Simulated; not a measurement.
# Sb8Ti4, PBE: a self-consistent calculation at fixed positions

Program: an electronic-structure code (development build), plane waves with its own PAW datasets. The cell is strained, with displaced atoms. It was generated, and needn't be a real material.

## Input

Lengths are in Å, energies in eV and positions fractional. Keys for the starting density, mixing and convergence are left out.

```yaml
crystal:
  lattice:
    - [0.37831, 6.882044, 6.271074]
    - [3.438666, -3.319255, 3.212738]
    - [3.241493, 3.409823, -2.883093]
  atoms:
    - { symbol: Sb, position: [0.348342, 0.773542, 0.408976] }
    - { symbol: Sb, position: [0.840423, 0.341268, 0.955631] }
    - { symbol: Sb, position: [0.046873, 0.258416, 0.43793] }
    - { symbol: Sb, position: [0.559687, 0.75935, 0.945707] }
    - { symbol: Sb, position: [0.193447, 0.647704, 0.03273] }
    - { symbol: Sb, position: [0.671789, 0.21164, 0.517129] }
    - { symbol: Sb, position: [0.432167, 0.204716, 0.096974] }
    - { symbol: Sb, position: [0.931859, 0.717997, 0.579182] }
    - { symbol: Ti, position: [0.140888, 0.126262, 0.895133] }
    - { symbol: Ti, position: [0.624231, 0.62928, 0.359161] }
    - { symbol: Ti, position: [0.392331, 0.322739, 0.58938] }
    - { symbol: Ti, position: [0.904744, 0.902003, 0.149282] }
kpoints:
  mp_grid: { grid: [2, 4, 4], shift: [0.5, 0.5, 0.0] }
magnetization:
  spin_polarized: false
scf:
  occupations: { method: fermi_dirac }
  lower_state_search: "off"
hamiltonian:
  pseudopotentials: { kind: paw }
  xc: pbe
basis:
  ecutwfc: 420
```

## Result

- Free energy: -61876.1541 eV per cell, -5156.3462 eV per atom (its zero depends on the PAW datasets)
- Energy extrapolated to zero smearing: -61876.0336 eV per cell
- Valence electrons: 168
- k-points at the start of the run: 16
- Spin: not polarised

Electrons near each atom are the smooth valence density's integral over a sphere (radii in Å: Sb 1.40, Ti 1.40). The spheres may overlap, only waves up to 11 Å⁻¹ are summed, and the values aren't ionic charges.

| Atom | Electrons |
|---|---|
| Sb 1 | 13.26 |
| Sb 2 | 13.08 |
| Sb 3 | 13.21 |
| Sb 4 | 13.17 |
| Sb 5 | 13.20 |
| Sb 6 | 13.17 |
| Sb 7 | 13.25 |
| Sb 8 | 13.12 |
| Ti 9 | 10.68 |
| Ti 10 | 10.83 |
| Ti 11 | 10.86 |
| Ti 12 | 10.79 |

Long-wave Fourier components of the smooth valence density, as its integral over the cell times exp(-iG·r), in electrons:

| h k l | d, Å | Re | Im |
|---|---|---|---|
| 1 0 0 | 9.240 | -2.30 | -0.80 |
| 0 1 0 | 5.499 | -4.43 | -3.16 |
| 0 0 1 | 5.227 | -0.22 | -10.5 |
| 1 0 1 | 4.818 | 0.54 | -0.54 |
| 1 1 0 | 4.752 | 5.00 | -5.17 |
| 1 -1 0 | 4.699 | 3.07 | 0.38 |
| 2 0 0 | 4.620 | 13.3 | 6.74 |
| 0 1 -1 | 4.514 | -3.91 | 7.29 |
| 1 0 -1 | 4.321 | 4.22 | -11.8 |
| 1 -1 1 | 4.224 | 3.38 | 3.60 |
| 1 1 -1 | 3.907 | -2.96 | 0.39 |
| 2 0 1 | 3.702 | -1.98 | -5.06 |
| 2 1 0 | 3.560 | 5.61 | 1.74 |
| 2 -1 0 | 3.515 | 6.58 | 1.63 |

This state isn't known to be the ground state.
